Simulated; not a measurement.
# Pt2H8Pd4, r2SCAN +U: a self-consistent calculation at fixed positions

Program: an electronic-structure code (development build), plane waves with its own PAW datasets. The cell is a known structure type with other elements put in, at an estimated volume. It was generated, and needn't be a real material.

## Input

Lengths are in Å, energies in eV and positions fractional. Keys for the starting density, mixing and convergence are left out.

```yaml
crystal:
  lattice:
    - [4.662708, 0.0, 0.0]
    - [0.0, 4.662708, 0.0]
    - [0.0, 0.0, 6.753493]
  atoms:
    - { symbol: Pt, position: [0.0, 0.0, 0.0] }
    - { symbol: Pt, position: [0.5, 0.5, 0.5] }
    - { symbol: H, position: [0.201, 0.201, 0.0] }
    - { symbol: H, position: [0.299, 0.701, 0.5] }
    - { symbol: H, position: [0.799, 0.799, 0.0] }
    - { symbol: H, position: [0.701, 0.299, 0.5] }
    - { symbol: H, position: [0.0, 0.0, 0.195] }
    - { symbol: H, position: [0.5, 0.5, 0.695] }
    - { symbol: H, position: [0.5, 0.5, 0.305] }
    - { symbol: H, position: [0.0, 0.0, 0.805] }
    - { symbol: Pd, position: [0.0, 0.5, 0.25] }
    - { symbol: Pd, position: [0.0, 0.5, 0.75] }
    - { symbol: Pd, position: [0.5, 0.0, 0.25] }
    - { symbol: Pd, position: [0.5, 0.0, 0.75] }
kpoints:
  mp_grid: { grid: [4, 4, 3], shift: [0.0, 0.0, 0.0] }
magnetization:
  spin_polarized: false
scf:
  occupations: { method: fermi_dirac }
  lower_state_search: "off"
hamiltonian:
  pseudopotentials: { kind: paw }
  xc: r2scan
  hubbard:
    projectors: all-electron-ortho-atomic
    sites: [{ species: Pd, l: d, u_eff: 2.71 }]
basis:
  ecutwfc: 500
```

## Result

- Free energy: -53125.5058 eV per cell, -3794.6790 eV per atom (its zero depends on the PAW datasets)
- Energy extrapolated to zero smearing: -53125.4216 eV per cell
- Valence electrons: 116
- k-points at the start of the run: 12
- Spin: not polarised

Electrons near each atom are the smooth valence density's integral over a sphere (radii in Å: Pt 1.40, H 0.66, Pd 1.40). The spheres may overlap, only waves up to 11 Å⁻¹ are summed, and the values aren't ionic charges.

| Atom | Electrons |
|---|---|
| Pt 1 | 18.55 |
| Pt 2 | 18.55 |
| H 3 | 0.99 |
| H 4 | 0.99 |
| H 5 | 0.99 |
| H 6 | 0.99 |
| H 7 | 1.00 |
| H 8 | 1.00 |
| H 9 | 1.00 |
| H 10 | 1.00 |
| Pd 11 | 17.07 |
| Pd 12 | 17.07 |
| Pd 13 | 17.07 |
| Pd 14 | 17.07 |

Eigenvalues of the Hubbard occupation matrices (for one spin):

- Pd 11 4d: 0.90 0.94 0.94 0.96 0.97
- Pd 12 4d: 0.90 0.94 0.94 0.96 0.97
- Pd 13 4d: 0.90 0.94 0.94 0.96 0.97
- Pd 14 4d: 0.90 0.94 0.94 0.96 0.97

Long-wave Fourier components of the smooth valence density, as its integral over the cell times exp(-iG·r), in electrons:

| h k l | d, Å | Re | Im |
|---|---|---|---|
| 0 1 1 | 3.837 | 28.0 | 0.00 |
| 0 1 -1 | 3.837 | 28.0 | 0.00 |
| 1 0 1 | 3.837 | 28.0 | 0.00 |
| 1 0 -1 | 3.837 | 28.0 | 0.00 |
| 0 0 2 | 3.377 | -26.1 | 0.00 |
| 1 1 0 | 3.297 | -23.5 | 0.00 |
| 1 -1 0 | 3.297 | -23.5 | 0.00 |
| 1 1 1 | 2.963 | -2.29 | 0.00 |
| 1 1 -1 | 2.963 | -2.29 | 0.00 |
| 1 -1 1 | 2.963 | 2.29 | 0.00 |
| 1 -1 -1 | 2.963 | 2.29 | 0.00 |
| 1 1 2 | 2.359 | 52.4 | 0.00 |
| 1 1 -2 | 2.359 | 52.4 | 0.00 |
| 1 -1 2 | 2.359 | 52.4 | 0.00 |

This state isn't known to be the ground state.
